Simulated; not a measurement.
# Fe2O2, PBEsol with spin-orbit coupling: a self-consistent calculation at fixed positions

Program: an electronic-structure code (development build), plane waves with its own PAW datasets. The cell is strained, with displaced atoms. It was generated, and needn't be a real material.

## Input

Lengths are in Å, energies in eV and positions fractional. Keys for the starting density, mixing and convergence are left out.

```yaml
crystal:
  lattice:
    - [-2.15636, 4.363838, 2.342887]
    - [2.145991, 0.042346, 2.247826]
    - [2.163068, 2.172639, 0.025269]
  atoms:
    - { symbol: Fe, position: [0.000235, 0.004936, 0.003513], spin: 4, spin_axis: [0.03764, 0.7034, 0.7098] }
    - { symbol: Fe, position: [0.498823, 0.495425, 0.018001], spin: 4, spin_axis: [0.03764, 0.7034, 0.7098] }
    - { symbol: O, position: [0.248112, 0.743752, 0.51172] }
    - { symbol: O, position: [0.752542, 0.240851, 0.503893] }
kpoints:
  mp_grid: { grid: [4, 7, 7], shift: [0.5, 0.5, 0.0] }
magnetization:
  noncollinear: true
  spin_orbit: true
scf:
  occupations: { method: fermi_dirac, width: 0.0418 }
hamiltonian:
  pseudopotentials: { kind: paw_fr }
  xc: pbesol
basis:
  ecutwfc: 420
```

## Result

- Free energy: -10017.8631 eV per cell, -2504.4658 eV per atom (its zero depends on the PAW datasets)
- Energy extrapolated to zero smearing: -10017.8533 eV per cell
- Valence electrons: 44
- k-points at the start of the run: 196
- Spin: spinor wavefunctions
- Total spin moment of the cell: about (3.9, 5.0, 1.1) μB

Electrons near each atom are the smooth valence density's integral over a sphere (radii in Å: Fe 1.40, O 0.95). The spheres may overlap, only waves up to 11 Å⁻¹ are summed, and the values aren't ionic charges. The spin moments are the program's own, under a smooth weight round each atom that overlaps its neighbours', so an atom can show some of a neighbour's spin and they needn't add up to the total.

| Atom | Electrons | Spin moment (x, y, z), μB |
|---|---|---|
| Fe 1 | 15.37 | 3.19, 1.14, 0.13 |
| Fe 2 | 15.33 | 0.23, 3.27, 0.83 |
| O 3 | 5.63 | 0.32, 0.40, 0.09 |
| O 4 | 5.63 | 0.32, 0.39, 0.09 |

Long-wave Fourier components of the smooth valence density, as its integral over the cell times exp(-iG·r), in electrons:

| h k l | d, Å | Re | Im |
|---|---|---|---|
| 1 0 0 | 5.125 | 0.15 | -0.12 |
| 0 1 0 | 2.667 | 0.07 | -0.63 |
| 0 1 1 | 2.617 | -0.25 | 0.33 |
| 1 0 1 | 2.604 | 0.14 | 0.85 |
| 2 0 0 | 2.563 | 12.7 | 0.16 |
| 1 1 1 | 2.555 | 12.6 | -1.33 |
| 0 0 1 | 2.518 | 12.5 | -0.99 |
| 1 -1 0 | 2.491 | 12.5 | 0.47 |
| 1 1 0 | 2.258 | 25.7 | 0.35 |
| 2 0 1 | 2.166 | 24.7 | -1.47 |
| 1 -1 -1 | 2.157 | 24.6 | 1.29 |
| 2 1 1 | 2.057 | 0.04 | 0.12 |
| 1 0 -1 | 2.023 | -0.18 | -0.86 |
| 2 -1 0 | 1.970 | -0.22 | 0.36 |

This state isn't known to be the ground state.
